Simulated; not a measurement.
# Pt4H16K8, r2SCAN: a self-consistent calculation at fixed positions

Program: an electronic-structure code (development build), plane waves with its own PAW datasets. The cell is strained, with displaced atoms. It was generated, and needn't be a real material.

## Input

Lengths are in Å, energies in eV and positions fractional. Keys for the starting density, mixing and convergence are left out.

```yaml
crystal:
  lattice:
    - [11.138737, -0.021175, -0.143986]
    - [-0.010587, 5.593433, 0.010998]
    - [-0.104275, 0.01593, 8.064008]
  atoms:
    - { symbol: Pt, position: [0.997076, 0.97514, 0.000564] }
    - { symbol: Pt, position: [0.490244, 0.018916, 0.016739] }
    - { symbol: Pt, position: [0.247815, 0.51119, 0.505475] }
    - { symbol: Pt, position: [0.750849, 0.506901, 0.503404] }
    - { symbol: H, position: [0.092645, 0.17794, 0.014101] }
    - { symbol: H, position: [0.603161, 0.234334, 0.992333] }
    - { symbol: H, position: [0.145732, 0.686949, 0.534519] }
    - { symbol: H, position: [0.666146, 0.703979, 0.512104] }
    - { symbol: H, position: [0.405343, 0.78848, 0.986294] }
    - { symbol: H, position: [0.910701, 0.829673, 0.033087] }
    - { symbol: H, position: [0.361559, 0.287039, 0.510588] }
    - { symbol: H, position: [0.844974, 0.289535, 0.501911] }
    - { symbol: H, position: [0.985695, 0.975459, 0.162048] }
    - { symbol: H, position: [0.481574, 0.97593, 0.195184] }
    - { symbol: H, position: [0.261972, 0.45424, 0.704423] }
    - { symbol: H, position: [0.736304, 0.528832, 0.672107] }
    - { symbol: H, position: [0.250007, 0.54068, 0.29478] }
    - { symbol: H, position: [0.756286, 0.479271, 0.304948] }
    - { symbol: H, position: [0.008154, 0.986909, 0.801413] }
    - { symbol: H, position: [0.512561, 0.96012, 0.799308] }
    - { symbol: K, position: [0.005292, 0.46243, 0.243729] }
    - { symbol: K, position: [0.506202, 0.522485, 0.250641] }
    - { symbol: K, position: [0.000303, 0.496501, 0.755309] }
    - { symbol: K, position: [0.489824, 0.491339, 0.769148] }
    - { symbol: K, position: [0.249467, 0.990534, 0.249975] }
    - { symbol: K, position: [0.752203, 0.994473, 0.221178] }
    - { symbol: K, position: [0.25048, 0.988039, 0.7317] }
    - { symbol: K, position: [0.749371, 0.978751, 0.745251] }
kpoints:
  mp_grid: { grid: [2, 3, 3], shift: [0.0, 0.5, 0.0] }
magnetization:
  spin_polarized: false
scf:
  occupations: { method: fermi_dirac }
  lower_state_search: "off"
hamiltonian:
  pseudopotentials: { kind: paw }
  xc: r2scan
basis:
  ecutwfc: 500
```

## Result

- Free energy: -62749.7707 eV per cell, -2241.0632 eV per atom (its zero depends on the PAW datasets)
- Energy extrapolated to zero smearing: -62749.7707 eV per cell
- Valence electrons: 160
- k-points at the start of the run: 10
- Spin: not polarised

Electrons near each atom are the smooth valence density's integral over a sphere (radii in Å: Pt 1.40, H 0.66, K 1.40). The spheres may overlap, only waves up to 11 Å⁻¹ are summed, and the values aren't ionic charges.

| Atom | Electrons |
|---|---|
| Pt 1 | 18.14 |
| Pt 2 | 17.42 |
| Pt 3 | 17.38 |
| Pt 4 | 17.84 |
| H 5 | 0.78 |
| H 6 | 0.67 |
| H 7 | 0.79 |
| H 8 | 0.86 |
| H 9 | 0.73 |
| H 10 | 1.13 |
| H 11 | 0.66 |
| H 12 | 0.74 |
| H 13 | 1.08 |
| H 14 | 0.85 |
| H 15 | 0.72 |
| H 16 | 0.96 |
| H 17 | 0.69 |
| H 18 | 0.74 |
| H 19 | 0.74 |
| H 20 | 0.65 |
| K 21 | 7.83 |
| K 22 | 7.84 |
| K 23 | 7.84 |
| K 24 | 7.85 |
| K 25 | 7.84 |
| K 26 | 7.84 |
| K 27 | 7.84 |
| K 28 | 7.84 |

Long-wave Fourier components of the smooth valence density, as its integral over the cell times exp(-iG·r), in electrons:

| h k l | d, Å | Re | Im |
|---|---|---|---|
| 1 0 0 | 11.136 | 0.45 | -1.06 |
| 0 0 1 | 8.062 | 1.78 | -0.59 |
| 1 0 -1 | 6.612 | -0.87 | -0.40 |
| 1 0 1 | 6.452 | 0.48 | 2.07 |
| 0 1 0 | 5.593 | 0.06 | 3.73 |
| 2 0 0 | 5.568 | -0.08 | 2.42 |
| 1 -1 0 | 5.006 | 0.41 | -2.20 |
| 1 1 0 | 4.991 | 0.30 | 1.40 |
| 2 0 -1 | 4.638 | 64.6 | 4.89 |
| 0 1 1 | 4.604 | 60.1 | -3.59 |
| 0 1 -1 | 4.587 | 62.2 | 1.42 |
| 2 0 1 | 4.527 | 62.7 | 0.14 |
| 1 -1 -1 | 4.282 | 0.31 | -4.37 |
| 1 1 -1 | 4.259 | 4.14 | 4.71 |

This state isn't known to be the ground state.
